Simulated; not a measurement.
# Fe2N4C2, PBE: a self-consistent calculation at fixed positions

Program: an electronic-structure code (development build), plane waves with its own PAW datasets. The cell matches entry 7054164 of the Crystallography Open Database, at 1.049 times its volume per atom.

## Input

Lengths are in Å, energies in eV and positions fractional. Keys for the starting density, mixing and convergence are left out.

```yaml
crystal:
  lattice:
    - [1.660524, 2.876111, 0.0]
    - [-1.660524, 2.876111, 0.0]
    - [0.0, 0.0, 9.550767]
  atoms:
    - { symbol: Fe, position: [0.0, 0.0, 0.5], spin: 4.0 }
    - { symbol: Fe, position: [0.0, 0.0, 0.0], spin: -4.0 }
    - { symbol: "N", position: [0.6667, 0.6666, 0.3795] }
    - { symbol: "N", position: [0.3334, 0.3333, 0.8795] }
    - { symbol: "N", position: [0.6667, 0.6666, 0.1205] }
    - { symbol: "N", position: [0.3333, 0.3333, 0.6205] }
    - { symbol: C, position: [0.6667, 0.6666, 0.25] }
    - { symbol: C, position: [0.3334, 0.3333, 0.75] }
kpoints:
  mp_grid: { grid: [6, 6, 2], shift: [0.0, 0.0, 0.0] }
magnetization:
  spin_polarized: true
scf:
  occupations: { method: fermi_dirac, width: 0.0138 }
hamiltonian:
  pseudopotentials: { kind: paw }
  xc: pbe
basis:
  ecutwfc: 420
```

## Result

- Free energy: -10996.8453 eV per cell, -1374.6057 eV per atom (its zero depends on the PAW datasets)
- Energy extrapolated to zero smearing: -10996.8448 eV per cell
- Valence electrons: 60
- k-points at the start of the run: 40
- Spin: collinear
- Total spin moment of the cell: about 0.0 μB

Electrons near each atom are the smooth valence density's integral over a sphere (radii in Å: Fe 1.40, N 1.02, C 1.06). The spheres may overlap, only waves up to 11 Å⁻¹ are summed, and the values aren't ionic charges. The spin moments are the program's own, from other spheres that don't overlap.

| Atom | Electrons | Spin moment, μB |
|---|---|---|
| Fe 1 | 15.21 | 3.30 |
| Fe 2 | 15.21 | -3.30 |
| N 3 | 5.32 | 0.02 |
| N 4 | 5.32 | -0.02 |
| N 5 | 5.32 | -0.02 |
| N 6 | 5.32 | 0.02 |
| C 7 | 5.17 | 0.00 |
| C 8 | 5.17 | 0.00 |

Long-wave Fourier components of the smooth valence density, as the integral over the cell of the density times exp(-iG·r), in electrons:

| h k l | d, Å | Re | Im |
|---|---|---|---|
| 0 0 2 | 4.775 | 22.2 | 0.00 |
| 0 1 0 | 2.876 | 13.4 | 0.00 |
| 1 0 0 | 2.876 | 13.4 | 0.00 |
| 1 1 0 | 2.876 | 13.4 | 0.00 |
| 0 1 1 | 2.754 | 10.9 | 0.00 |
| 0 1 -1 | 2.754 | -10.9 | 0.00 |
| 1 0 1 | 2.754 | 10.9 | 0.00 |
| 1 0 -1 | 2.754 | -10.9 | 0.00 |
| 1 1 1 | 2.754 | -10.9 | 0.00 |
| 1 1 -1 | 2.754 | 10.9 | 0.00 |
| 0 1 2 | 2.464 | 21.4 | 0.00 |
| 0 1 -2 | 2.464 | 21.4 | 0.00 |
| 1 0 2 | 2.464 | 21.4 | 0.00 |
| 1 0 -2 | 2.464 | 21.4 | 0.00 |

This state isn't known to be the ground state.
